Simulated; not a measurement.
# F6AsCs2, a composed functional: a self-consistent calculation at fixed positions

Program: an electronic-structure code (development build), plane waves with its own PAW datasets. The cell is a known structure type with other elements put in, at an estimated volume. It was generated, and needn't be a real material.

## Input

Lengths are in Å, energies in eV and positions fractional. Keys for the starting density, mixing and convergence are left out.

```yaml
crystal:
  lattice:
    - [0.0, 4.615007, 4.615007]
    - [4.615007, 0.0, 4.615007]
    - [4.615007, 4.615007, 0.0]
  atoms:
    - { symbol: F, position: [0.808, 0.192, 0.192] }
    - { symbol: F, position: [0.192, 0.808, 0.192] }
    - { symbol: F, position: [0.192, 0.808, 0.808] }
    - { symbol: F, position: [0.808, 0.192, 0.808] }
    - { symbol: F, position: [0.192, 0.192, 0.808] }
    - { symbol: F, position: [0.808, 0.808, 0.192] }
    - { symbol: As, position: [0.0, 0.0, 0.0] }
    - { symbol: Cs, position: [0.25, 0.25, 0.25] }
    - { symbol: Cs, position: [0.75, 0.75, 0.75] }
kpoints:
  mp_grid: { grid: [4, 4, 4], shift: [0.0, 0.0, 0.0] }
magnetization:
  spin_polarized: false
scf:
  occupations: { method: fermi_dirac }
  lower_state_search: "off"
hamiltonian:
  pseudopotentials: { kind: paw }
  xc: { exchange: r2scan, correlation: pbe }
basis:
  ecutwfc: 500
```

## Result

- Free energy: -21098.5205 eV per cell, -2344.2801 eV per atom (its zero depends on the PAW datasets)
- Energy extrapolated to zero smearing: -21098.4702 eV per cell
- Valence electrons: 75
- k-points at the start of the run: 8
- Spin: not polarised

Electrons near each atom are the smooth valence density's integral over a sphere (radii in Å: F 0.96, As 1.40, Cs 1.40). The spheres may overlap, only waves up to 11 Å⁻¹ are summed, and the values aren't ionic charges.

| Atom | Electrons |
|---|---|
| F 1 | 6.82 |
| F 2 | 6.82 |
| F 3 | 6.82 |
| F 4 | 6.82 |
| F 5 | 6.82 |
| F 6 | 6.82 |
| As 7 | 16.92 |
| Cs 8 | 6.68 |
| Cs 9 | 6.68 |

Long-wave Fourier components of the smooth valence density, as its integral over the cell times exp(-iG·r), in electrons:

| h k l | d, Å | Re | Im |
|---|---|---|---|
| 0 0 1 | 5.329 | 26.6 | 0.00 |
| 0 1 0 | 5.329 | 26.6 | 0.00 |
| 1 0 0 | 5.329 | 26.6 | 0.00 |
| 1 1 1 | 5.329 | 26.6 | 0.00 |
| 0 1 1 | 4.615 | 17.3 | 0.00 |
| 1 0 1 | 4.615 | 17.3 | 0.00 |
| 1 1 0 | 4.615 | 17.3 | 0.00 |
| 1 2 1 | 3.263 | 11.6 | 0.00 |
| 2 1 1 | 3.263 | 11.6 | 0.00 |
| 0 1 -1 | 3.263 | 11.6 | 0.00 |
| 1 0 -1 | 3.263 | 11.6 | 0.00 |
| 1 1 2 | 3.263 | 11.6 | 0.00 |
| 1 -1 0 | 3.263 | 11.6 | 0.00 |
| 0 1 2 | 2.783 | 7.45 | 0.00 |

This state isn't known to be the ground state.
